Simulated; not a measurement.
# MnS6MoBa2, r2SCAN: a self-consistent calculation at fixed positions

Program: an electronic-structure code (development build), plane waves with its own PAW datasets. The cell is a known structure type with other elements put in, at an estimated volume. It was generated, and needn't be a real material.

## Input

Lengths are in Å, energies in eV and positions fractional. Keys for the starting density, mixing and convergence are left out.

```yaml
crystal:
  lattice:
    - [0.0, 4.667331, 4.667331]
    - [4.667331, 0.0, 4.667331]
    - [4.667331, 4.667331, 0.0]
  atoms:
    - { symbol: Mn, position: [0.0, 0.0, 0.0] }
    - { symbol: S, position: [0.7357, 0.2643, 0.2643] }
    - { symbol: S, position: [0.2643, 0.7357, 0.2643] }
    - { symbol: S, position: [0.2643, 0.7357, 0.7357] }
    - { symbol: S, position: [0.7357, 0.2643, 0.7357] }
    - { symbol: S, position: [0.2643, 0.2643, 0.7357] }
    - { symbol: S, position: [0.7357, 0.7357, 0.2643] }
    - { symbol: Mo, position: [0.5, 0.5, 0.5] }
    - { symbol: Ba, position: [0.25, 0.25, 0.25] }
    - { symbol: Ba, position: [0.75, 0.75, 0.75] }
kpoints:
  mp_grid: { grid: [4, 4, 4], shift: [0.0, 0.0, 0.0] }
magnetization:
  spin_polarized: false
scf:
  occupations: { method: fermi_dirac, width: 0.1279 }
  lower_state_search: "off"
hamiltonian:
  pseudopotentials: { kind: paw }
  xc: r2scan
total_charge: -2
basis:
  ecutwfc: 500
```

## Result

- Free energy: -26223.1271 eV per cell, -2622.3127 eV per atom (its zero depends on the PAW datasets)
- Energy extrapolated to zero smearing: -26222.9255 eV per cell
- Valence electrons: 87
- k-points at the start of the run: 8
- Spin: not polarised

Electrons near each atom are the smooth valence density's integral over a sphere (radii in Å: Mn 1.40, S 1.32, Mo 1.40, Ba 1.40). The spheres may overlap, only waves up to 11 Å⁻¹ are summed, and the values aren't ionic charges.

| Atom | Electrons |
|---|---|
| Mn 1 | 14.47 |
| S 2 | 5.71 |
| S 3 | 5.71 |
| S 4 | 5.71 |
| S 5 | 5.71 |
| S 6 | 5.71 |
| S 7 | 5.71 |
| Mo 8 | 13.83 |
| Ba 9 | 7.42 |
| Ba 10 | 7.42 |

Long-wave Fourier components of the smooth valence density, as its integral over the cell times exp(-iG·r), in electrons:

| h k l | d, Å | Re | Im |
|---|---|---|---|
| 0 0 1 | 5.389 | -0.72 | 0.00 |
| 0 1 0 | 5.389 | -0.72 | 0.00 |
| 1 0 0 | 5.389 | -0.72 | 0.00 |
| 1 1 1 | 5.389 | -0.72 | 0.00 |
| 0 1 1 | 4.667 | 20.1 | 0.00 |
| 1 0 1 | 4.667 | 20.1 | 0.00 |
| 1 1 0 | 4.667 | 20.1 | 0.00 |
| 0 1 -1 | 3.300 | 21.2 | 0.00 |
| 1 0 -1 | 3.300 | 21.2 | 0.00 |
| 1 1 2 | 3.300 | 21.2 | 0.00 |
| 1 -1 0 | 3.300 | 21.2 | 0.00 |
| 1 2 1 | 3.300 | 21.2 | 0.00 |
| 2 1 1 | 3.300 | 21.2 | 0.00 |
| 0 1 2 | 2.814 | 3.20 | 0.00 |

This state isn't known to be the ground state.
